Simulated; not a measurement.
# CaLa2Sb2, r2SCAN: a self-consistent calculation at fixed positions

Program: an electronic-structure code (development build), plane waves with its own PAW datasets. The cell is a known structure type with other elements put in, then strained and with its atoms displaced. It was generated, and needn't be a real material.

## Input

Lengths are in Å, energies in eV and positions fractional. Keys for the starting density, mixing and convergence are left out.

```yaml
crystal:
  lattice:
    - [4.95146, 0.058179, 0.022554]
    - [-2.425346, 4.287506, 0.039522]
    - [0.036686, 0.095413, 8.101702]
  atoms:
    - { symbol: Ca, position: [0.028367, 0.049529, 0.994242] }
    - { symbol: La, position: [0.351395, 0.642115, 0.611378] }
    - { symbol: La, position: [0.698788, 0.30199, 0.377751] }
    - { symbol: Sb, position: [0.35124, 0.728999, 0.187949] }
    - { symbol: Sb, position: [0.664008, 0.300202, 0.73868] }
kpoints:
  mp_grid: { grid: [4, 4, 3], shift: [0.0, 0.5, 0.5] }
magnetization:
  spin_polarized: false
scf:
  occupations: { method: methfessel_paxton, width: 0.1311 }
  lower_state_search: "off"
hamiltonian:
  pseudopotentials: { kind: paw }
  xc: r2scan
basis:
  ecutwfc: 500
```

## Result

- Free energy: -27353.1919 eV per cell, -5470.6384 eV per atom (its zero depends on the PAW datasets)
- Energy extrapolated to zero smearing: -27353.1929 eV per cell
- Valence electrons: 62
- k-points at the start of the run: 24
- Spin: not polarised

Electrons near each atom are the smooth valence density's integral over a sphere (radii in Å: Ca 1.40, La 1.40, Sb 1.40). The spheres may overlap, only waves up to 11 Å⁻¹ are summed, and the values aren't ionic charges.

| Atom | Electrons |
|---|---|
| Ca 1 | 8.32 |
| La 2 | 8.31 |
| La 3 | 8.31 |
| Sb 4 | 13.28 |
| Sb 5 | 13.40 |

Long-wave Fourier components of the smooth valence density, as its integral over the cell times exp(-iG·r), in electrons:

| h k l | d, Å | Re | Im |
|---|---|---|---|
| 0 0 1 | 8.100 | -0.67 | 0.81 |
| 1 0 0 | 4.338 | -11.5 | 0.28 |
| 0 1 0 | 4.315 | -4.25 | -2.82 |
| 1 -1 0 | 4.252 | -15.2 | 2.50 |
| 0 0 2 | 4.050 | -10.7 | -8.83 |
| 1 0 1 | 3.855 | -2.26 | -5.82 |
| 0 1 1 | 3.846 | 23.5 | 0.37 |
| 1 0 -1 | 3.793 | 18.7 | -5.11 |
| 0 1 -1 | 3.772 | -3.75 | 5.99 |
| 1 -1 -1 | 3.771 | -0.80 | 0.09 |
| 1 -1 1 | 3.758 | 17.2 | 5.06 |
| 1 0 2 | 2.989 | 2.63 | 2.00 |
| 0 1 2 | 2.988 | 20.2 | 3.59 |
| 1 -1 -2 | 2.938 | 6.12 | -0.07 |

This state isn't known to be the ground state.
